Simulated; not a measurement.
# Br6C2H2, PBE: a self-consistent calculation at fixed positions

Program: an electronic-structure code (development build), plane waves with its own PAW datasets. The cell matches entry 1504397 of the Crystallography Open Database, at 1.002 times its volume per atom.

## Input

Lengths are in Å, energies in eV and positions fractional. Keys for the starting density, mixing and convergence are left out.

```yaml
crystal:
  lattice:
    - [6.31605, 0.0, 0.0]
    - [-3.158025, 5.469864, 0.0]
    - [0.0, 0.0, 7.155702]
  atoms:
    - { symbol: Br, position: [0.69166, 0.63432, 0.0] }
    - { symbol: Br, position: [0.05734, 0.69166, 0.5] }
    - { symbol: Br, position: [0.36568, 0.05734, 0.0] }
    - { symbol: Br, position: [0.30834, 0.36568, 0.5] }
    - { symbol: Br, position: [0.94266, 0.30834, 0.0] }
    - { symbol: Br, position: [0.63432, 0.94266, 0.5] }
    - { symbol: C, position: [0.6667, 0.3333, 0.08] }
    - { symbol: C, position: [0.3334, 0.6667, 0.58] }
    - { symbol: H, position: [0.6667, 0.3333, 0.231] }
    - { symbol: H, position: [0.3334, 0.6667, 0.731] }
kpoints:
  mp_grid: { grid: [4, 4, 3], shift: [0.0, 0.0, 0.0] }
magnetization:
  spin_polarized: false
scf:
  occupations: { method: fermi_dirac, width: 0.0734 }
  lower_state_search: "off"
hamiltonian:
  pseudopotentials: { kind: paw }
  xc: pbe
basis:
  ecutwfc: 420
```

## Result

- Free energy: -17232.0306 eV per cell, -1723.2031 eV per atom (its zero depends on the PAW datasets)
- Energy extrapolated to zero smearing: -17232.0306 eV per cell
- Valence electrons: 52
- k-points at the start of the run: 26
- Spin: not polarised

Electrons near each atom are the smooth valence density's integral over a sphere (radii in Å: Br 1.40, C 1.06, H 0.66). The spheres may overlap, only waves up to 11 Å⁻¹ are summed, and the values aren't ionic charges.

| Atom | Electrons |
|---|---|
| Br 1 | 6.19 |
| Br 2 | 6.19 |
| Br 3 | 6.20 |
| Br 4 | 6.20 |
| Br 5 | 6.19 |
| Br 6 | 6.20 |
| C 7 | 4.12 |
| C 8 | 4.12 |
| H 9 | 0.89 |
| H 10 | 0.89 |

Long-wave Fourier components of the smooth valence density, as its integral over the cell times exp(-iG·r), in electrons:

| h k l | d, Å | Re | Im |
|---|---|---|---|
| 0 1 0 | 5.470 | -5.03 | 0.00 |
| 1 0 0 | 5.470 | -5.03 | 0.00 |
| 1 -1 0 | 5.470 | -5.03 | 0.00 |
| 0 1 1 | 4.346 | -3.67 | -9.49 |
| 0 1 -1 | 4.346 | 3.67 | -9.49 |
| 1 0 1 | 4.346 | 3.67 | 9.49 |
| 1 0 -1 | 4.346 | -3.67 | 9.49 |
| 1 -1 1 | 4.346 | -3.67 | -9.49 |
| 1 -1 -1 | 4.346 | 3.67 | -9.49 |
| 0 0 2 | 3.578 | 23.2 | -5.02 |
| 1 1 0 | 3.158 | -2.47 | 0.00 |
| 1 -2 0 | 3.158 | -2.47 | 0.00 |
| 2 -1 0 | 3.158 | -2.47 | 0.00 |
| 0 1 2 | 2.994 | -1.08 | 1.95 |

This state isn't known to be the ground state.
